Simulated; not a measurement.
# F6Pt, a composed functional: a self-consistent calculation at fixed positions

Program: an electronic-structure code (development build), plane waves with its own PAW datasets. The cell is a crystal's, with a point defect. It was generated, and needn't be a real material.

## Input

Lengths are in Å, energies in eV and positions fractional. Keys for the starting density, mixing and convergence are left out.

```yaml
crystal:
  lattice:
    - [5.162971, 0.003052, -0.027969]
    - [-2.578843, 4.500115, -0.028087]
    - [-2.607242, 1.452755, 4.948778]
  atoms:
    - { symbol: F, position: [0.292388, 0.09715, 0.800464] }
    - { symbol: F, position: [0.965104, 0.37699, 0.808344] }
    - { symbol: F, position: [0.641362, 0.746855, 0.784474] }
    - { symbol: F, position: [0.724225, 0.931517, 0.16606] }
    - { symbol: F, position: [0.051051, 0.595538, 0.195765] }
    - { symbol: F, position: [0.35899, 0.24402, 0.218309] }
    - { symbol: Pt, position: [0.982394, 0.015723, 0.999238] }
kpoints:
  mp_grid: { grid: [4, 4, 4], shift: [0.5, 0.5, 0.5] }
magnetization:
  spin_polarized: false
scf:
  occupations: { method: fermi_dirac }
  lower_state_search: "off"
hamiltonian:
  pseudopotentials: { kind: paw }
  xc: { exchange: r2scan, correlation: pbesol }
basis:
  ecutwfc: 500
```

## Result

- Free energy: -17406.8787 eV per cell, -2486.6970 eV per atom (its zero depends on the PAW datasets)
- Energy extrapolated to zero smearing: -17406.7214 eV per cell
- Valence electrons: 60
- k-points at the start of the run: 32
- Spin: not polarised

Electrons near each atom are the smooth valence density's integral over a sphere (radii in Å: F 0.96, Pt 1.40). The spheres may overlap, only waves up to 11 Å⁻¹ are summed, and the values aren't ionic charges.

| Atom | Electrons |
|---|---|
| F 1 | 6.56 |
| F 2 | 6.78 |
| F 3 | 6.65 |
| F 4 | 6.74 |
| F 5 | 6.58 |
| F 6 | 6.66 |
| Pt 7 | 17.92 |

Long-wave Fourier components of the smooth valence density, as the integral over the cell of the density times exp(-iG·r), in electrons:

| h k l | d, Å | Re | Im |
|---|---|---|---|
| 0 0 1 | 4.948 | 26.4 | 0.55 |
| 0 1 0 | 4.330 | 14.5 | -3.08 |
| 1 -1 -1 | 4.286 | 14.2 | 2.85 |
| 1 0 0 | 4.267 | 14.5 | 0.88 |
| 1 0 -1 | 3.868 | 15.4 | 3.01 |
| 1 -1 0 | 3.833 | 14.2 | 3.85 |
| 0 1 1 | 3.817 | 14.2 | -0.85 |
| 0 1 -1 | 2.890 | 10.3 | -1.42 |
| 1 -1 -2 | 2.857 | 5.64 | 2.60 |
| 1 0 1 | 2.832 | 9.75 | 1.59 |
| 1 1 0 | 2.595 | -10.9 | 0.63 |
| 1 -2 -1 | 2.593 | -7.10 | 4.39 |
| 2 -1 -1 | 2.581 | 1.65 | 3.75 |
| 1 0 -2 | 2.496 | 6.31 | 2.66 |

This state isn't known to be the ground state.
